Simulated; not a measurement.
# Au3Al3La3, a composed functional: a self-consistent calculation at fixed positions

Program: an electronic-structure code (development build), plane waves with its own PAW datasets. The cell is a known structure type with other elements put in, at an estimated volume. It was generated, and needn't be a real material.

## Input

Lengths are in Å, energies in eV and positions fractional. Keys for the starting density, mixing and convergence are left out.

```yaml
crystal:
  lattice:
    - [7.310033, 0.0, 0.0]
    - [-3.655016, 6.330676, 0.0]
    - [0.0, 0.0, 4.082152]
  atoms:
    - { symbol: Au, position: [0.0, 0.0, 0.5] }
    - { symbol: Al, position: [0.245, 0.0, 0.0] }
    - { symbol: Al, position: [0.755, 0.755, 0.0] }
    - { symbol: Al, position: [0.0, 0.245, 0.0] }
    - { symbol: Au, position: [0.3333, 0.6667, 0.0] }
    - { symbol: Au, position: [0.6667, 0.3333, 0.0] }
    - { symbol: La, position: [0.585, 0.0, 0.5] }
    - { symbol: La, position: [0.415, 0.415, 0.5] }
    - { symbol: La, position: [0.0, 0.585, 0.5] }
kpoints:
  mp_grid: { grid: [2, 2, 3], shift: [0, 0, 0] }
magnetization:
  spin_polarized: false
scf:
  occupations: { method: fermi_dirac, width: 0.0242 }
hamiltonian:
  pseudopotentials: { kind: paw }
  xc:
    exchange: pbe
    correlation: pbe
    exx: { coeff: 0.391, omega: 0.225 }
basis:
  ecutwfc: 420
```

## Result

The hybrid ran on the mesh above. Its free energy and density were then corrected to a 3×3×5 mesh, by adding the change that a PBE run showed between the two meshes.

- Free energy: -59853.7509 eV per cell, -6650.4168 eV per atom (its zero depends on the PAW datasets)
- Valence electrons: 99
- k-points at the start of the run: 6
- Spin: not polarised

Electrons near each atom are the smooth valence density's integral over a sphere (radii in Å: Au 1.40, Al 1.40, La 1.40). The spheres may overlap, only waves up to 11 Å⁻¹ are summed, and the values aren't ionic charges.

| Atom | Electrons |
|---|---|
| Au 1 | 18.13 |
| Al 2 | 2.11 |
| Al 3 | 2.12 |
| Al 4 | 2.11 |
| Au 5 | 18.15 |
| Au 6 | 18.15 |
| La 7 | 8.28 |
| La 8 | 8.28 |
| La 9 | 8.28 |

Long-wave Fourier components of the smooth valence density, as the integral over the cell of the density times exp(-iG·r), in electrons:

| h k l | d, Å | Re | Im |
|---|---|---|---|
| 0 1 0 | 6.331 | -3.86 | 0.00 |
| 1 0 0 | 6.331 | -3.86 | 0.00 |
| 1 -1 0 | 6.331 | -3.88 | 0.00 |
| 0 0 1 | 4.082 | 0.13 | 0.00 |
| 1 1 0 | 3.655 | 33.3 | 8.21 |
| 1 -2 0 | 3.655 | 33.3 | 8.21 |
| 2 -1 0 | 3.655 | 33.3 | -8.21 |
| 0 1 1 | 3.431 | -21.8 | 0.00 |
| 0 1 -1 | 3.431 | -21.8 | 0.00 |
| 1 0 1 | 3.431 | -21.8 | 0.00 |
| 1 0 -1 | 3.431 | -21.8 | 0.00 |
| 1 -1 1 | 3.431 | -21.8 | 0.00 |
| 1 -1 -1 | 3.431 | -21.8 | 0.00 |
| 0 2 0 | 3.165 | 7.80 | 0.00 |

This state isn't known to be the ground state.
